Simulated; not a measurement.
# Na6Tl4Br2, a composed functional: a self-consistent calculation at fixed positions

Program: an electronic-structure code (development build), plane waves with its own PAW datasets. The cell is a known structure type with other elements put in, at an estimated volume. It was generated, and needn't be a real material.

## Input

Lengths are in Å, energies in eV and positions fractional. Keys for the starting density, mixing and convergence are left out.

```yaml
crystal:
  lattice:
    - [4.143312, 0.0, 0.0]
    - [0.000451, 10.721429, 0.0]
    - [-9.0e-06, -0.008833, 8.305435]
  atoms:
    - { symbol: Na, position: [0.5, 0.99876, 0.57027] }
    - { symbol: Na, position: [0.99997, 0.2763, 0.33744] }
    - { symbol: Na, position: [3.0e-05, 0.72427, 0.3045] }
    - { symbol: Na, position: [0.5, 0.00125, 0.07027] }
    - { symbol: Na, position: [3.0e-05, 0.72371, 0.83678] }
    - { symbol: Na, position: [0.99998, 0.27571, 0.80523] }
    - { symbol: Tl, position: [0.50003, 0.69829, 0.57019] }
    - { symbol: Tl, position: [0.49997, 0.30171, 0.07094] }
    - { symbol: Tl, position: [0.0, 0.00024, 0.32021] }
    - { symbol: Tl, position: [0.0, 0.99976, 0.82021] }
    - { symbol: Br, position: [0.50003, 0.72721, 0.07038] }
    - { symbol: Br, position: [0.49997, 0.27279, 0.57107] }
kpoints:
  mp_grid: { grid: [4, 2, 2], shift: [0.0, 0.5, 0.5] }
magnetization:
  spin_polarized: false
scf:
  occupations: { method: fermi_dirac }
  lower_state_search: "off"
hamiltonian:
  pseudopotentials: { kind: paw }
  xc: { exchange: { b88: 0.56, rpw86: 0.44 }, correlation: lyp }
basis:
  ecutwfc: 420
```

## Result

- Free energy: -60526.6417 eV per cell, -5043.8868 eV per atom (its zero depends on the PAW datasets)
- Energy extrapolated to zero smearing: -60526.5314 eV per cell
- Valence electrons: 120
- k-points at the start of the run: 8
- Spin: not polarised

Electrons near each atom are the smooth valence density's integral over a sphere (radii in Å: Na 1.40, Tl 1.40, Br 1.40). The spheres may overlap, only waves up to 11 Å⁻¹ are summed, and the values aren't ionic charges.

| Atom | Electrons |
|---|---|
| Na 1 | 8.41 |
| Na 2 | 8.34 |
| Na 3 | 8.34 |
| Na 4 | 8.41 |
| Na 5 | 8.34 |
| Na 6 | 8.34 |
| Tl 7 | 11.25 |
| Tl 8 | 11.25 |
| Tl 9 | 11.34 |
| Tl 10 | 11.34 |
| Br 11 | 6.12 |
| Br 12 | 6.12 |

Long-wave Fourier components of the smooth valence density, as its integral over the cell times exp(-iG·r), in electrons:

| h k l | d, Å | Re | Im |
|---|---|---|---|
| 0 1 0 | 10.721 | 26.6 | 0.00 |
| 0 0 1 | 8.305 | -0.01 | -0.02 |
| 0 1 -1 | 6.569 | 2.76 | -5.81 |
| 0 1 1 | 6.562 | -2.75 | -5.79 |
| 0 2 0 | 5.361 | -20.2 | 0.00 |
| 0 2 -1 | 4.506 | -3.26 | 6.76 |
| 0 2 1 | 4.502 | 3.26 | 6.77 |
| 0 0 2 | 4.153 | -3.14 | 4.02 |
| 1 0 0 | 4.143 | 5.76 | 0.00 |
| 0 1 -2 | 3.874 | -3.22 | -3.86 |
| 0 1 2 | 3.871 | -3.20 | 3.84 |
| 1 1 0 | 3.865 | 4.89 | 0.00 |
| 1 -1 0 | 3.865 | 4.89 | 0.00 |
| 1 0 -1 | 3.708 | 0.02 | -0.03 |

This state isn't known to be the ground state.
